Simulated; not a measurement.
# W4As4F4, PBE: a self-consistent calculation at fixed positions

Program: an electronic-structure code (development build), plane waves with its own PAW datasets. The cell is a known structure type with other elements put in, then strained and with its atoms displaced. It was generated, and needn't be a real material.

## Input

Lengths are in Å, energies in eV and positions fractional. Keys for the starting density, mixing and convergence are left out.

```yaml
crystal:
  lattice:
    - [6.577552, -0.045735, -0.120402]
    - [-0.024383, 3.354527, -0.013999]
    - [-0.157935, -0.034445, 8.58332]
  atoms:
    - { symbol: W, position: [0.199423, 0.205013, 0.372434] }
    - { symbol: W, position: [0.264116, 0.717386, 0.856159] }
    - { symbol: W, position: [0.713572, 0.248327, 0.175901] }
    - { symbol: W, position: [0.749455, 0.790499, 0.671603] }
    - { symbol: As, position: [0.103407, 0.201303, 0.06613] }
    - { symbol: As, position: [0.418452, 0.759806, 0.552642] }
    - { symbol: As, position: [0.619269, 0.305104, 0.446674] }
    - { symbol: As, position: [0.925901, 0.734731, 0.939352] }
    - { symbol: F, position: [0.097999, 0.257175, 0.632555] }
    - { symbol: F, position: [0.410685, 0.697125, 0.155739] }
    - { symbol: F, position: [0.568216, 0.285263, 0.842036] }
    - { symbol: F, position: [0.937914, 0.772581, 0.367519] }
kpoints:
  mp_grid: { grid: [3, 5, 2], shift: [0.5, 0.0, 0.5] }
magnetization:
  spin_polarized: false
scf:
  occupations: { method: fermi_dirac }
  lower_state_search: "off"
hamiltonian:
  pseudopotentials: { kind: paw }
  xc: pbe
basis:
  ecutwfc: 420
```

## Result

- Free energy: -64180.8852 eV per cell, -5348.4071 eV per atom (its zero depends on the PAW datasets)
- Energy extrapolated to zero smearing: -64180.6994 eV per cell
- Valence electrons: 144
- k-points at the start of the run: 15
- Spin: not polarised

Electrons near each atom are the smooth valence density's integral over a sphere (radii in Å: W 1.40, As 1.40, F 0.96). The spheres may overlap, only waves up to 11 Å⁻¹ are summed, and the values aren't ionic charges.

| Atom | Electrons |
|---|---|
| W 1 | 12.09 |
| W 2 | 12.17 |
| W 3 | 12.03 |
| W 4 | 12.27 |
| As 5 | 14.53 |
| As 6 | 14.70 |
| As 7 | 14.61 |
| As 8 | 14.70 |
| F 9 | 6.61 |
| F 10 | 6.60 |
| F 11 | 6.61 |
| F 12 | 6.63 |

Long-wave Fourier components of the smooth valence density, as its integral over the cell times exp(-iG·r), in electrons:

| h k l | d, Å | Re | Im |
|---|---|---|---|
| 0 0 1 | 8.579 | -3.60 | 0.26 |
| 1 0 0 | 6.574 | 0.98 | -1.26 |
| 1 0 -1 | 5.313 | 21.7 | -1.34 |
| 1 0 1 | 5.128 | 21.7 | -5.83 |
| 0 0 2 | 4.289 | 15.7 | 2.75 |
| 1 0 -2 | 3.654 | -0.28 | -11.9 |
| 1 0 2 | 3.533 | 6.63 | -1.38 |
| 0 1 0 | 3.354 | -0.59 | 0.80 |
| 2 0 0 | 3.287 | -2.31 | -10.8 |
| 0 1 -1 | 3.133 | 21.0 | 4.45 |
| 0 1 1 | 3.115 | -22.3 | 1.12 |
| 2 0 -1 | 3.108 | 8.05 | 3.61 |
| 2 0 1 | 3.032 | -3.66 | 3.91 |
| 1 -1 0 | 3.005 | 5.92 | -1.92 |

This state isn't known to be the ground state.
